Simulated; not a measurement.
# Li2CaF8Hf, a composed functional: a self-consistent calculation at fixed positions

Program: an electronic-structure code (development build), plane waves with its own PAW datasets. The cell is disordered. It was generated, and needn't be a real material.

## Input

Lengths are in Å, energies in eV and positions fractional. Keys for the starting density, mixing and convergence are left out.

```yaml
crystal:
  lattice:
    - [5.11986, 0.458527, 0.160011]
    - [-0.188216, 5.22783, -0.258172]
    - [-0.858791, -1.677574, 5.616907]
  atoms:
    - { symbol: Li, position: [0.817621, 0.028479, 0.770357] }
    - { symbol: Ca, position: [0.566665, 0.537478, 0.403168] }
    - { symbol: F, position: [0.033207, 0.890337, 0.457557] }
    - { symbol: F, position: [0.796934, 0.123186, 0.1585] }
    - { symbol: F, position: [0.108324, 0.472785, 0.013359] }
    - { symbol: F, position: [0.78328, 0.428521, 0.027886] }
    - { symbol: F, position: [0.75175, 0.623, 0.842302] }
    - { symbol: F, position: [0.385483, 0.924144, 0.72546] }
    - { symbol: F, position: [0.837098, 0.76181, 0.187292] }
    - { symbol: F, position: [0.019746, 0.43763, 0.26859] }
    - { symbol: Hf, position: [0.264269, 0.955382, 0.131888] }
    - { symbol: Li, position: [0.109418, 0.522838, 0.660898] }
kpoints:
  mp_grid: { grid: [4, 4, 3], shift: [0.5, 0.0, 0.0] }
magnetization:
  spin_polarized: false
scf:
  occupations: { method: cold, width: 0.0622 }
  lower_state_search: "off"
hamiltonian:
  pseudopotentials: { kind: paw }
  xc: { exchange: rpw86, correlation: lda }
basis:
  ecutwfc: 420
```

## Result

- Free energy: -24735.6615 eV per cell, -2061.3051 eV per atom (its zero depends on the PAW datasets)
- Energy extrapolated to zero smearing: -24735.6622 eV per cell
- Valence electrons: 98
- k-points at the start of the run: 24
- Spin: not polarised

Electrons near each atom are the smooth valence density's integral over a sphere (radii in Å: Li 1.40, Ca 1.40, F 0.96, Hf 1.40). The spheres may overlap, only waves up to 11 Å⁻¹ are summed, and the values aren't ionic charges.

| Atom | Electrons |
|---|---|
| Li 1 | 2.65 |
| Ca 2 | 8.39 |
| F 3 | 6.69 |
| F 4 | 6.70 |
| F 5 | 6.75 |
| F 6 | 6.76 |
| F 7 | 6.72 |
| F 8 | 6.67 |
| F 9 | 6.72 |
| F 10 | 6.78 |
| Hf 11 | 23.43 |
| Li 12 | 2.61 |

Long-wave Fourier components of the smooth valence density, as its integral over the cell times exp(-iG·r), in electrons:

| h k l | d, Å | Re | Im |
|---|---|---|---|
| 0 0 1 | 5.557 | 22.1 | -26.0 |
| 1 0 0 | 5.092 | 13.3 | -3.96 |
| 0 1 0 | 4.955 | 6.59 | 14.8 |
| 0 1 -1 | 4.479 | 5.38 | 3.84 |
| 1 0 -1 | 4.025 | 11.2 | 7.83 |
| 1 1 -1 | 3.566 | -4.00 | -6.87 |
| 1 1 0 | 3.563 | -1.76 | -24.4 |
| 1 -1 0 | 3.539 | -9.91 | -20.9 |
| 1 0 1 | 3.532 | -0.10 | -11.6 |
| 0 1 1 | 3.221 | 1.49 | -8.81 |
| 1 -1 1 | 3.192 | -22.1 | -6.14 |
| 0 1 -2 | 2.843 | -9.54 | 20.2 |
| 1 -1 -1 | 2.814 | -6.42 | -7.35 |
| 0 0 2 | 2.778 | -5.67 | -16.0 |

This state isn't known to be the ground state.
